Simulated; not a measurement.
# Br2Ba2H2, r2SCAN: a self-consistent calculation at fixed positions

Program: an electronic-structure code (development build), plane waves with its own PAW datasets. The cell is a known structure type with other elements put in, then strained and with its atoms displaced. It was generated, and needn't be a real material.

## Input

Lengths are in Å, energies in eV and positions fractional. Keys for the starting density, mixing and convergence are left out.

```yaml
crystal:
  lattice:
    - [4.576225, -0.012117, -0.010641]
    - [-0.012117, 4.44305, 0.012313]
    - [-0.017491, 0.020239, 7.497065]
  atoms:
    - { symbol: Br, position: [0.243687, 0.284888, 0.648702] }
    - { symbol: Br, position: [0.77312, 0.787494, 0.320885] }
    - { symbol: Ba, position: [0.282762, 0.265616, 0.156527] }
    - { symbol: Ba, position: [0.728345, 0.744791, 0.818021] }
    - { symbol: H, position: [0.727395, 0.241341, 0.97687] }
    - { symbol: H, position: [0.233178, 0.782568, 0.988624] }
kpoints:
  mp_grid: { grid: [4, 4, 3], shift: [0.0, 0.0, 0.5] }
magnetization:
  spin_polarized: false
scf:
  occupations: { method: fermi_dirac }
  lower_state_search: "off"
hamiltonian:
  pseudopotentials: { kind: paw }
  xc: r2scan
basis:
  ecutwfc: 500
```

## Result

- Free energy: -17556.2260 eV per cell, -2926.0377 eV per atom (its zero depends on the PAW datasets)
- Energy extrapolated to zero smearing: -17556.2260 eV per cell
- Valence electrons: 36
- k-points at the start of the run: 26
- Spin: not polarised

Electrons near each atom are the smooth valence density's integral over a sphere (radii in Å: Br 1.40, Ba 1.40, H 0.66). The spheres may overlap, only waves up to 11 Å⁻¹ are summed, and the values aren't ionic charges.

| Atom | Electrons |
|---|---|
| Br 1 | 6.12 |
| Br 2 | 6.12 |
| Ba 3 | 7.35 |
| Ba 4 | 7.35 |
| H 5 | 0.68 |
| H 6 | 0.67 |

Long-wave Fourier components of the smooth valence density, as the integral over the cell of the density times exp(-iG·r), in electrons:

| h k l | d, Å | Re | Im |
|---|---|---|---|
| 0 0 1 | 7.497 | 3.55 | 0.25 |
| 1 0 0 | 4.576 | -1.15 | 0.01 |
| 0 1 0 | 4.443 | -0.42 | -0.01 |
| 1 0 -1 | 3.914 | 0.23 | 0.25 |
| 1 0 1 | 3.898 | -2.72 | -0.16 |
| 0 1 1 | 3.831 | -1.50 | -1.35 |
| 0 1 -1 | 3.813 | 1.58 | 1.33 |
| 0 0 2 | 3.748 | -6.87 | -1.12 |
| 1 -1 0 | 3.196 | 12.2 | 0.77 |
| 1 1 0 | 3.179 | -11.7 | 2.35 |
| 1 -1 -1 | 2.948 | -0.32 | -0.65 |
| 1 -1 1 | 2.933 | -2.12 | -1.16 |
| 1 1 1 | 2.928 | 3.10 | -0.36 |
| 1 1 -1 | 2.926 | -0.55 | -0.30 |

This state isn't known to be the ground state.
